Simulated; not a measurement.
# TiS2, a composed functional: a self-consistent calculation at fixed positions

Program: an electronic-structure code (development build), plane waves with its own PAW datasets. The cell is a crystal's, with a point defect. It was generated, and needn't be a real material.

## Input

Lengths are in Å, energies in eV and positions fractional. Keys for the starting density, mixing and convergence are left out.

```yaml
crystal:
  lattice:
    - [3.255451, 0.011589, -0.012605]
    - [-1.617689, 2.811919, 0.023907]
    - [-0.024377, 0.039313, 6.344039]
  atoms:
    - { symbol: Ti, position: [0.722593, 0.433932, 0.749816], spin: 1.0 }
    - { symbol: S, position: [0.005309, 0.075179, 0.006328] }
    - { symbol: S, position: [0.010929, 0.090145, 0.49704] }
kpoints:
  mp_grid: { grid: [4, 4, 2], shift: [0, 0, 0] }
magnetization:
  spin_polarized: true
scf:
  occupations: { method: fermi_dirac }
hamiltonian:
  pseudopotentials: { kind: paw }
  xc:
    exchange: pbe
    correlation: pbe
    exx: [{ coeff: 0.376, omega: 1.049 }, { coeff: 0.041 }]
basis:
  ecutwfc: 420
```

## Result

The hybrid ran on the mesh above. Its free energy and density were then corrected to a 6×6×3 mesh, by adding the change that a PBE run showed between the two meshes.

- Free energy: -4307.9029 eV per cell, -1435.9676 eV per atom (its zero depends on the PAW datasets)
- Valence electrons: 24
- k-points at the start of the run: 20
- Spin: collinear, with every site's spin moment under 0.01 μB

Electrons near each atom are the smooth valence density's integral over a sphere (radii in Å: Ti 1.40, S 1.32). The spheres may overlap, only waves up to 11 Å⁻¹ are summed, and the values aren't ionic charges.

| Atom | Electrons |
|---|---|
| Ti 1 | 11.00 |
| S 2 | 5.32 |
| S 3 | 5.34 |

Long-wave Fourier components of the smooth valence density, as its integral over the cell times exp(-iG·r), in electrons:

| h k l | d, Å | Re | Im |
|---|---|---|---|
| 0 0 1 | 6.343 | -0.01 | 10.1 |
| 0 0 2 | 3.172 | -1.72 | -0.14 |
| 1 0 0 | 2.828 | 3.58 | 6.58 |
| 0 1 0 | 2.817 | -2.21 | -5.12 |
| 1 -1 0 | 2.810 | 2.53 | -4.55 |
| 0 1 1 | 2.587 | 2.67 | -5.65 |
| 1 0 -1 | 2.583 | 6.30 | 1.13 |
| 1 0 1 | 2.582 | -6.29 | -1.00 |
| 1 -1 -1 | 2.582 | -6.11 | 1.42 |
| 0 1 -1 | 2.563 | -2.47 | 5.91 |
| 1 -1 1 | 2.557 | 6.14 | -1.59 |
| 0 1 2 | 2.120 | 6.42 | 1.09 |
| 1 -1 -2 | 2.117 | 2.97 | 5.95 |
| 0 0 3 | 2.115 | 0.02 | -4.86 |

This state isn't known to be the ground state.
